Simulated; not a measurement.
# Ru2Rh4, PBE: a self-consistent calculation at fixed positions

Program: an electronic-structure code (development build), plane waves with its own PAW datasets. The cell is a known structure type with other elements put in, at an estimated volume. It was generated, and needn't be a real material.

## Input

Lengths are in Å, energies in eV and positions fractional. Keys for the starting density, mixing and convergence are left out.

```yaml
crystal:
  lattice:
    - [0.0, 3.302853, 3.302853]
    - [3.302853, 0.0, 3.302853]
    - [3.302853, 3.302853, 0.0]
  atoms:
    - { symbol: Ru, position: [0.0, 0.0, 0.0] }
    - { symbol: Ru, position: [0.25, 0.25, 0.25] }
    - { symbol: Rh, position: [0.625, 0.625, 0.625] }
    - { symbol: Rh, position: [0.125, 0.625, 0.625] }
    - { symbol: Rh, position: [0.625, 0.625, 0.125] }
    - { symbol: Rh, position: [0.625, 0.125, 0.625] }
kpoints:
  mp_grid: { grid: [5, 5, 5], shift: [0.0, 0.0, 0.0] }
magnetization:
  spin_polarized: false
scf:
  occupations: { method: fermi_dirac }
  lower_state_search: "off"
hamiltonian:
  pseudopotentials: { kind: paw }
  xc: pbe
basis:
  ecutwfc: 420
```

## Result

- Free energy: -37362.2896 eV per cell, -6227.0483 eV per atom (its zero depends on the PAW datasets)
- Energy extrapolated to zero smearing: -37362.1707 eV per cell
- Valence electrons: 100
- k-points at the start of the run: 10
- Spin: not polarised

Electrons near each atom are the smooth valence density's integral over a sphere (radii in Å: Ru 1.40, Rh 1.40). The spheres may overlap, only waves up to 11 Å⁻¹ are summed, and the values aren't ionic charges.

| Atom | Electrons |
|---|---|
| Ru 1 | 15.32 |
| Ru 2 | 15.32 |
| Rh 3 | 17.47 |
| Rh 4 | 17.47 |
| Rh 5 | 17.47 |
| Rh 6 | 17.47 |

Long-wave Fourier components of the smooth valence density, as its integral over the cell times exp(-iG·r), in electrons:

| h k l | d, Å | Re | Im |
|---|---|---|---|
| 0 0 1 | 3.814 | -6.27 | 6.27 |
| 0 1 0 | 3.814 | -6.27 | 6.27 |
| 1 0 0 | 3.814 | -6.27 | 6.27 |
| 1 1 1 | 3.814 | -6.27 | -6.27 |
| 0 1 -1 | 2.336 | 14.5 | 0.00 |
| 1 0 -1 | 2.336 | 14.5 | 0.00 |
| 1 1 2 | 2.336 | 14.5 | 0.00 |
| 1 2 1 | 2.336 | 14.5 | 0.00 |
| 1 -1 0 | 2.336 | 14.5 | 0.00 |
| 2 1 1 | 2.336 | 14.5 | 0.00 |
| 0 1 2 | 1.992 | 15.1 | 15.1 |
| 0 2 1 | 1.992 | 15.1 | 15.1 |
| 1 0 2 | 1.992 | 15.1 | 15.1 |
| 1 1 -1 | 1.992 | 15.1 | -15.1 |

This state isn't known to be the ground state.
